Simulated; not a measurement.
# SnHgK2Se4, PBE: a self-consistent calculation at fixed positions

Program: an electronic-structure code (development build), plane waves with its own PAW datasets. The cell is strained, with displaced atoms. It was generated, and needn't be a real material.

## Input

Lengths are in Å, energies in eV and positions fractional. Keys for the starting density, mixing and convergence are left out.

```yaml
crystal:
  lattice:
    - [-4.050115, 4.026484, 3.462453]
    - [3.987033, -4.058852, 3.426796]
    - [4.285125, 4.293862, -3.500031]
  atoms:
    - { symbol: Sn, position: [0.506656, 0.470008, 0.981453] }
    - { symbol: Hg, position: [0.008363, 0.02057, 0.972875] }
    - { symbol: K, position: [0.494224, 0.978155, 0.514261] }
    - { symbol: K, position: [0.9618, 0.508702, 0.477183] }
    - { symbol: Se, position: [0.571993, 0.570065, 0.632062] }
    - { symbol: Se, position: [0.440903, 0.100208, 0.998809] }
    - { symbol: Se, position: [0.887235, 0.921314, 0.357894] }
    - { symbol: Se, position: [0.098299, 0.43989, 0.972309] }
kpoints:
  mp_grid: { grid: [4, 4, 3], shift: [0.0, 0.5, 0.5] }
magnetization:
  spin_polarized: false
scf:
  occupations: { method: gaussian, width: 0.0339 }
  lower_state_search: "off"
hamiltonian:
  pseudopotentials: { kind: paw }
  xc: pbe
total_charge: 1
basis:
  ecutwfc: 420
```

## Result

- Free energy: -44800.2190 eV per cell, -5600.0274 eV per atom (its zero depends on the PAW datasets)
- Energy extrapolated to zero smearing: -44800.2147 eV per cell
- Valence electrons: 115
- k-points at the start of the run: 24
- Spin: not polarised

Electrons near each atom are the smooth valence density's integral over a sphere (radii in Å: Sn 1.40, Hg 1.40, K 1.40, Se 1.40). The spheres may overlap, only waves up to 11 Å⁻¹ are summed, and the values aren't ionic charges.

| Atom | Electrons |
|---|---|
| Sn 1 | 12.24 |
| Hg 2 | 18.52 |
| K 3 | 7.82 |
| K 4 | 7.83 |
| Se 5 | 14.79 |
| Se 6 | 15.07 |
| Se 7 | 14.76 |
| Se 8 | 14.90 |

Long-wave Fourier components of the smooth valence density, as its integral over the cell times exp(-iG·r), in electrons:

| h k l | d, Å | Re | Im |
|---|---|---|---|
| 0 0 1 | 6.032 | 23.9 | 5.94 |
| 1 -1 0 | 5.700 | 26.9 | 0.12 |
| 1 0 -1 | 5.337 | 1.31 | -8.97 |
| 0 1 -1 | 5.325 | 2.55 | -9.22 |
| 1 0 0 | 5.281 | 1.82 | 3.09 |
| 0 1 0 | 5.245 | 3.61 | -3.70 |
| 1 -1 1 | 4.155 | 6.94 | 0.74 |
| 1 -1 -1 | 4.131 | 6.50 | -4.16 |
| 1 1 -1 | 3.444 | -12.3 | 2.27 |
| 0 1 -2 | 3.349 | 0.22 | -31.7 |
| 1 0 -2 | 3.346 | 1.24 | -39.0 |
| 1 0 1 | 3.305 | 8.35 | -33.3 |
| 0 1 1 | 3.290 | 5.93 | -36.9 |
| 2 -1 -1 | 3.219 | 8.73 | 29.2 |

This state isn't known to be the ground state.
